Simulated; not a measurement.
# Ba2Ti2O6, PBE +U: a self-consistent calculation at fixed positions

Program: an electronic-structure code (development build), plane waves with its own PAW datasets. The cell matches entry 9014273 of the Crystallography Open Database, at 1.018 times its volume per atom.

## Input

Lengths are in Å, energies in eV and positions fractional. Keys for the starting density, mixing and convergence are left out.

```yaml
crystal:
  lattice:
    - [4.00987496, 0.0, 0.0]
    - [0.0, 4.00987496, 0.0]
    - [0.0, 0.0, 8.1002291]
  atoms:
    - { symbol: Ba, position: [0.0, 0.0, 0.0] }
    - { symbol: Ba, position: [0.0, 0.0, 0.5] }
    - { symbol: Ti, position: [0.5, 0.5, 0.1325] }
    - { symbol: Ti, position: [0.5, 0.5, 0.6325] }
    - { symbol: O, position: [0.5, 0.5, 0.4885] }
    - { symbol: O, position: [0.5, 0.5, 0.9885] }
    - { symbol: O, position: [0.5, 0.0, 0.118] }
    - { symbol: O, position: [0.5, 0.0, 0.618] }
    - { symbol: O, position: [0.0, 0.5, 0.118] }
    - { symbol: O, position: [0.0, 0.5, 0.618] }
kpoints:
  mp_grid: { grid: [5, 5, 3], shift: [0.0, 0.0, 0.0] }
magnetization:
  spin_polarized: true
scf:
  occupations: { method: fermi_dirac }
hamiltonian:
  pseudopotentials: { kind: paw }
  xc: pbe
  hubbard:
    projectors: all-electron-ortho-atomic
    sites:
      - { species: Ti, l: d, u_eff: 5.94 }
      - { species: O, l: p, u_eff: 2.24 }
basis:
  ecutwfc: 420
```

## Result

- Free energy: -20269.1954 eV per cell, -2026.9195 eV per atom (its zero depends on the PAW datasets)
- Energy extrapolated to zero smearing: -20269.1954 eV per cell
- Valence electrons: 80
- k-points at the start of the run: 12
- Spin: collinear, with every site's spin moment under 0.01 μB

Electrons near each atom are the smooth valence density's integral over a sphere (radii in Å: Ba 1.40, Ti 1.40, O 0.95). The spheres may overlap, only waves up to 11 Å⁻¹ are summed, and the values aren't ionic charges.

| Atom | Electrons |
|---|---|
| Ba 1 | 7.95 |
| Ba 2 | 7.95 |
| Ti 3 | 15.26 |
| Ti 4 | 15.26 |
| O 5 | 7.33 |
| O 6 | 7.33 |
| O 7 | 5.93 |
| O 8 | 5.93 |
| O 9 | 5.93 |
| O 10 | 5.93 |

Long-wave Fourier components of the smooth valence density, as its integral over the cell times exp(-iG·r), in electrons:

| h k l | d, Å | Re | Im |
|---|---|---|---|
| 0 0 2 | 4.050 | 21.2 | -37.1 |
| 0 1 0 | 4.010 | -16.9 | 0.00 |
| 1 0 0 | 4.010 | -16.9 | 0.00 |
| 0 1 2 | 2.849 | -0.77 | 12.9 |
| 0 1 -2 | 2.849 | -0.77 | -12.9 |
| 1 0 2 | 2.849 | -0.77 | 12.9 |
| 1 0 -2 | 2.849 | -0.77 | -12.9 |
| 1 1 0 | 2.835 | 11.2 | 0.00 |
| 1 -1 0 | 2.835 | 11.2 | 0.00 |
| 1 1 2 | 2.323 | 8.50 | 4.32 |
| 1 1 -2 | 2.323 | 8.50 | -4.32 |
| 1 -1 2 | 2.323 | 8.50 | 4.32 |
| 1 -1 -2 | 2.323 | 8.50 | -4.32 |
| 0 0 4 | 2.025 | -13.8 | 1.89 |

This state isn't known to be the ground state.
